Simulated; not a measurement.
# O7AgRb3, r2SCAN: a self-consistent calculation at fixed positions

Program: an electronic-structure code (development build), plane waves with its own PAW datasets. The cell is a crystal's, with a point defect. It was generated, and needn't be a real material.

## Input

Lengths are in Å, energies in eV and positions fractional. Keys for the starting density, mixing and convergence are left out.

```yaml
crystal:
  lattice:
    - [-3.406534, 3.565818, 4.116826]
    - [3.440275, -3.322222, 3.933235]
    - [3.36182, 3.277508, -3.903717]
  atoms:
    - { symbol: O, position: [0.344013, 0.351359, 0.249148] }
    - { symbol: O, position: [0.641022, 0.931309, 0.990055] }
    - { symbol: O, position: [0.082208, 0.111956, 0.718713] }
    - { symbol: O, position: [0.9332, 0.65732, 0.984272] }
    - { symbol: Ag, position: [0.007294, 0.014079, 0.020912] }
    - { symbol: Rb, position: [0.49812, 0.504477, 0.018379] }
    - { symbol: O, position: [0.285926, 0.27696, 0.42575] }
    - { symbol: O, position: [0.700036, 0.127126, 0.972028] }
    - { symbol: O, position: [0.167589, 0.71229, 0.004848] }
    - { symbol: Rb, position: [0.747669, 0.25058, 0.482943] }
    - { symbol: Rb, position: [0.260866, 0.736639, 0.501333] }
kpoints:
  mp_grid: { grid: [4, 4, 4], shift: [0.0, 0.5, 0.0] }
magnetization:
  spin_polarized: false
scf:
  occupations: { method: fermi_dirac, width: 0.0335 }
  lower_state_search: "off"
hamiltonian:
  pseudopotentials: { kind: paw }
  xc: r2scan
basis:
  ecutwfc: 500
```

## Result

- Free energy: -21402.8070 eV per cell, -1945.7097 eV per atom (its zero depends on the PAW datasets)
- Energy extrapolated to zero smearing: -21402.7879 eV per cell
- Valence electrons: 88
- k-points at the start of the run: 32
- Spin: not polarised

Electrons near each atom are the smooth valence density's integral over a sphere (radii in Å: O 0.95, Ag 1.40, Rb 1.40). The spheres may overlap, only waves up to 11 Å⁻¹ are summed, and the values aren't ionic charges.

| Atom | Electrons |
|---|---|
| O 1 | 5.63 |
| O 2 | 6.00 |
| O 3 | 5.43 |
| O 4 | 5.69 |
| Ag 5 | 18.22 |
| Rb 6 | 7.55 |
| O 7 | 5.64 |
| O 8 | 5.95 |
| O 9 | 5.65 |
| Rb 10 | 7.55 |
| Rb 11 | 7.55 |

Long-wave Fourier components of the smooth valence density, as its integral over the cell times exp(-iG·r), in electrons:

| h k l | d, Å | Re | Im |
|---|---|---|---|
| 1 0 0 | 5.372 | 12.2 | -6.69 |
| 0 1 0 | 5.216 | 13.4 | -6.42 |
| 1 0 -1 | 5.169 | 17.6 | 4.26 |
| 0 1 -1 | 5.055 | 18.0 | 5.31 |
| 1 -1 0 | 4.853 | 13.5 | 3.49 |
| 0 0 1 | 4.788 | 24.6 | -4.06 |
| 1 1 -1 | 4.019 | 0.61 | 7.65 |
| 1 -1 1 | 3.417 | 11.4 | -3.81 |
| 1 -1 -1 | 3.401 | 13.2 | 5.48 |
| 1 1 0 | 3.156 | 19.8 | 11.3 |
| 2 0 -1 | 3.154 | 16.3 | -13.7 |
| 0 2 -1 | 3.041 | 15.7 | -11.4 |
| 1 1 -2 | 3.006 | 24.7 | 17.8 |
| 2 -1 0 | 2.918 | 5.06 | -18.1 |

This state isn't known to be the ground state.
